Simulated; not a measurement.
# Se4Bi4Br4S8Si2In2Zn2, PBE: a self-consistent calculation at fixed positions

Program: an electronic-structure code (development build), plane waves with its own PAW datasets. The cell is a stack of two films. It was generated, and needn't be a real material.

## Input

Lengths are in Å, energies in eV and positions fractional. Keys for the starting density, mixing and convergence are left out.

```yaml
crystal:
  lattice:
    - [12.605743, -0.488158, -0.139923]
    - [-0.152275, 4.125893, 0.053339]
    - [-0.144286, 0.176323, 13.295065]
  atoms:
    - { symbol: Se, position: [0.551767, 0.649703, 0.143554] }
    - { symbol: Se, position: [0.211906, 0.261592, 0.319144] }
    - { symbol: Se, position: [0.015506, 0.688275, 0.181564] }
    - { symbol: Se, position: [0.633571, 0.237651, 0.368857] }
    - { symbol: Bi, position: [0.748985, 0.742737, 0.281037] }
    - { symbol: Bi, position: [0.120732, 0.222609, 0.116086] }
    - { symbol: Bi, position: [0.059489, 0.743324, 0.423602] }
    - { symbol: Bi, position: [0.461279, 0.27271, 0.235062] }
    - { symbol: Br, position: [0.313181, 0.648194, 0.115326] }
    - { symbol: Br, position: [0.784353, 0.295245, 0.07356] }
    - { symbol: Br, position: [0.405673, 0.741849, 0.429552] }
    - { symbol: Br, position: [0.911354, 0.254007, 0.410274] }
    - { symbol: S, position: [0.26228, 0.630433, 0.740042] }
    - { symbol: S, position: [0.275303, 0.130027, 0.949613] }
    - { symbol: S, position: [0.007782, 0.127277, 0.642612] }
    - { symbol: S, position: [0.039881, 0.644021, 0.86571] }
    - { symbol: Si, position: [0.192391, 0.154027, 0.633363] }
    - { symbol: Si, position: [0.200499, 0.621471, 0.872273] }
    - { symbol: In, position: [0.74523, 0.153314, 0.623639] }
    - { symbol: In, position: [0.70522, 0.556852, 0.879905] }
    - { symbol: Zn, position: [0.446882, 0.681065, 0.742212] }
    - { symbol: Zn, position: [0.433098, 0.133623, 0.935136] }
    - { symbol: S, position: [0.837718, 0.652914, 0.571864] }
    - { symbol: S, position: [0.850888, 0.196698, 0.766231] }
    - { symbol: S, position: [0.528558, 0.156747, 0.644026] }
    - { symbol: S, position: [0.53283, 0.639924, 0.848729] }
kpoints:
  mp_grid: { grid: [2, 5, 2], shift: [0.5, 0.5, 0.0] }
magnetization:
  spin_polarized: false
scf:
  occupations: { method: gaussian, width: 0.0134 }
  lower_state_search: "off"
hamiltonian:
  pseudopotentials: { kind: paw }
  xc: pbe
basis:
  ecutwfc: 420
```

## Result

- Free energy: -108913.5268 eV per cell, -4188.9818 eV per atom (its zero depends on the PAW datasets)
- Energy extrapolated to zero smearing: -108913.5268 eV per cell
- Valence electrons: 258
- k-points at the start of the run: 10
- Spin: not polarised

Electrons near each atom are the smooth valence density's integral over a sphere (radii in Å: Se 1.40, Bi 1.40, Br 1.40, S 1.32, Si 1.40, In 1.40, Zn 1.40). The spheres may overlap, only waves up to 11 Å⁻¹ are summed, and the values aren't ionic charges.

| Atom | Electrons |
|---|---|
| Se 1 | 15.31 |
| Se 2 | 14.79 |
| Se 3 | 15.05 |
| Se 4 | 14.93 |
| Bi 5 | 12.61 |
| Bi 6 | 12.78 |
| Bi 7 | 12.58 |
| Bi 8 | 12.95 |
| Br 9 | 6.13 |
| Br 10 | 5.98 |
| Br 11 | 5.95 |
| Br 12 | 6.13 |
| S 13 | 5.62 |
| S 14 | 5.54 |
| S 15 | 5.11 |
| S 16 | 5.28 |
| Si 17 | 2.85 |
| Si 18 | 4.00 |
| In 19 | 11.59 |
| In 20 | 11.36 |
| Zn 21 | 12.03 |
| Zn 22 | 11.34 |
| S 23 | 5.28 |
| S 24 | 5.18 |
| S 25 | 5.13 |
| S 26 | 5.99 |

Long-wave Fourier components of the smooth valence density, as its integral over the cell times exp(-iG·r), in electrons:

| h k l | d, Å | Re | Im |
|---|---|---|---|
| 0 0 1 | 13.290 | 5.70 | -37.7 |
| 1 0 0 | 12.577 | -15.2 | 3.45 |
| 1 0 -1 | 9.230 | -8.59 | -7.35 |
| 1 0 1 | 9.043 | -24.3 | -25.8 |
| 0 0 2 | 6.645 | -38.8 | 6.08 |
| 2 0 0 | 6.289 | 11.3 | -21.5 |
| 1 0 -2 | 5.926 | 12.0 | 9.61 |
| 1 0 2 | 5.826 | 15.3 | -11.4 |
| 2 0 -1 | 5.730 | 36.9 | 10.5 |
| 2 0 1 | 5.640 | -20.7 | -8.81 |
| 2 0 -2 | 4.615 | -10.2 | 20.0 |
| 2 0 2 | 4.521 | -0.47 | -12.7 |
| 0 0 3 | 4.430 | -2.16 | -1.21 |
| 1 0 -3 | 4.205 | 6.20 | 12.4 |

This state isn't known to be the ground state.
